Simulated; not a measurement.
# In2O2Cl2, a composed functional: a self-consistent calculation at fixed positions

Program: an electronic-structure code (development build), plane waves with its own PAW datasets. The cell is a known structure type with other elements put in, at an estimated volume. It was generated, and needn't be a real material.

## Input

Lengths are in Å, energies in eV and positions fractional. Keys for the starting density, mixing and convergence are left out.

```yaml
crystal:
  lattice:
    - [3.893986, 0.0, 0.0]
    - [0.0, 3.883229, 0.0]
    - [0.0, 0.0, 8.250518]
  atoms:
    - { symbol: In, position: [0.0, 0.5, 0.07] }
    - { symbol: In, position: [0.5, 0.0, 0.93] }
    - { symbol: O, position: [0.0, 0.0, 0.94] }
    - { symbol: O, position: [0.5, 0.5, 0.06] }
    - { symbol: Cl, position: [0.0, 0.0, 0.3] }
    - { symbol: Cl, position: [0.5, 0.5, 0.7] }
kpoints:
  mp_grid: { grid: [3, 3, 1], shift: [0, 0, 0] }
magnetization:
  spin_polarized: false
scf:
  occupations: { method: cold, width: 0.0298 }
hamiltonian:
  pseudopotentials: { kind: paw }
  xc:
    exchange: hjs_pbesol
    correlation: pbesol
    exx: { coeff: 0.19, omega: 0.213 }
basis:
  ecutwfc: 420
```

## Result

The hybrid ran on the mesh above. Its free energy and density were then corrected to a 5×5×2 mesh, by adding the change that a PBEsol run showed between the two meshes.

- Free energy: -14343.2116 eV per cell, -2390.5353 eV per atom (its zero depends on the PAW datasets)
- Valence electrons: 52
- k-points at the start of the run: 4
- Spin: not polarised

Electrons near each atom are the smooth valence density's integral over a sphere (radii in Å: In 1.40, O 0.95, Cl 1.28). The spheres may overlap, only waves up to 11 Å⁻¹ are summed, and the values aren't ionic charges.

| Atom | Electrons |
|---|---|
| In 1 | 11.87 |
| In 2 | 11.87 |
| O 3 | 5.84 |
| O 4 | 5.84 |
| Cl 5 | 6.17 |
| Cl 6 | 6.17 |

Long-wave Fourier components of the smooth valence density, as the integral over the cell of the density times exp(-iG·r), in electrons:

| h k l | d, Å | Re | Im |
|---|---|---|---|
| 0 0 1 | 8.251 | 28.0 | 0.00 |
| 0 0 2 | 4.125 | 11.4 | 0.00 |
| 1 0 1 | 3.522 | 0.00 | -11.6 |
| 1 0 -1 | 3.522 | 0.00 | 11.6 |
| 0 1 1 | 3.514 | 0.00 | 2.60 |
| 0 1 -1 | 3.514 | 0.00 | -2.60 |
| 1 0 2 | 2.832 | 0.00 | -1.52 |
| 1 0 -2 | 2.832 | 0.00 | 1.52 |
| 0 1 2 | 2.828 | 0.00 | 20.6 |
| 0 1 -2 | 2.828 | 0.00 | -20.6 |
| 0 0 3 | 2.750 | 12.0 | 0.00 |
| 1 1 0 | 2.750 | 0.82 | 0.00 |
| 1 -1 0 | 2.750 | 0.82 | 0.00 |
| 1 1 1 | 2.609 | -5.94 | 0.00 |

This state isn't known to be the ground state.
